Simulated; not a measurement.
# RbClO4, a composed functional: a self-consistent calculation at fixed positions

Program: an electronic-structure code (development build), plane waves with its own PAW datasets. The cell matches entry 1010571 of the Crystallography Open Database, at 1.046 times its volume per atom.

## Input

Lengths are in Å, energies in eV and positions fractional. Keys for the starting density, mixing and convergence are left out.

```yaml
crystal:
  lattice:
    - [0.0, 3.882802, 3.882802]
    - [3.882802, 0.0, 3.882802]
    - [3.882802, 3.882802, 0.0]
  atoms:
    - { symbol: Rb, position: [0.5, 0.5, 0.5] }
    - { symbol: Cl, position: [0.0, 0.0, 0.0] }
    - { symbol: O, position: [0.127, 0.127, 0.127] }
    - { symbol: O, position: [0.619, 0.127, 0.127] }
    - { symbol: O, position: [0.127, 0.127, 0.619] }
    - { symbol: O, position: [0.127, 0.619, 0.127] }
kpoints:
  mp_grid: { grid: [2, 2, 2], shift: [0, 0, 0] }
magnetization:
  spin_polarized: false
scf:
  occupations: { method: cold, width: 0.0474 }
hamiltonian:
  pseudopotentials: { kind: paw }
  xc:
    exchange: pbe
    correlation: pbe
    exx: { coeff: 0.165, omega: 0.287 }
basis:
  ecutwfc: 420
```

## Result

The hybrid ran on the mesh above. Its free energy and density were then corrected to a 4×4×4 mesh, by adding the change that a PBE run showed between the two meshes.

- Free energy: -6607.5806 eV per cell, -1101.2634 eV per atom (its zero depends on the PAW datasets)
- Valence electrons: 40
- k-points at the start of the run: 3
- Spin: not polarised

Electrons near each atom are the smooth valence density's integral over a sphere (radii in Å: Rb 1.40, Cl 1.28, O 0.95). The spheres may overlap, only waves up to 11 Å⁻¹ are summed, and the values aren't ionic charges.

| Atom | Electrons |
|---|---|
| Rb 1 | 7.44 |
| Cl 2 | 7.27 |
| O 3 | 5.51 |
| O 4 | 5.51 |
| O 5 | 5.51 |
| O 6 | 5.51 |

Long-wave Fourier components of the smooth valence density, as its integral over the cell times exp(-iG·r), in electrons:

| h k l | d, Å | Re | Im |
|---|---|---|---|
| 0 0 1 | 4.484 | 5.71 | -7.71 |
| 0 1 0 | 4.484 | 5.71 | -7.71 |
| 1 0 0 | 4.484 | 5.71 | -7.71 |
| 1 1 1 | 4.484 | 5.71 | 7.71 |
| 0 1 1 | 3.883 | 9.14 | 0.00 |
| 1 0 1 | 3.883 | 9.14 | 0.00 |
| 1 1 0 | 3.883 | 9.14 | 0.00 |
| 1 2 1 | 2.746 | 6.08 | 0.00 |
| 2 1 1 | 2.746 | 6.08 | 0.00 |
| 0 1 -1 | 2.746 | 6.08 | 0.00 |
| 1 0 -1 | 2.746 | 6.08 | 0.00 |
| 1 1 2 | 2.746 | 6.08 | 0.00 |
| 1 -1 0 | 2.746 | 6.08 | 0.00 |
| 0 1 2 | 2.341 | -5.96 | -5.12 |

This state isn't known to be the ground state.
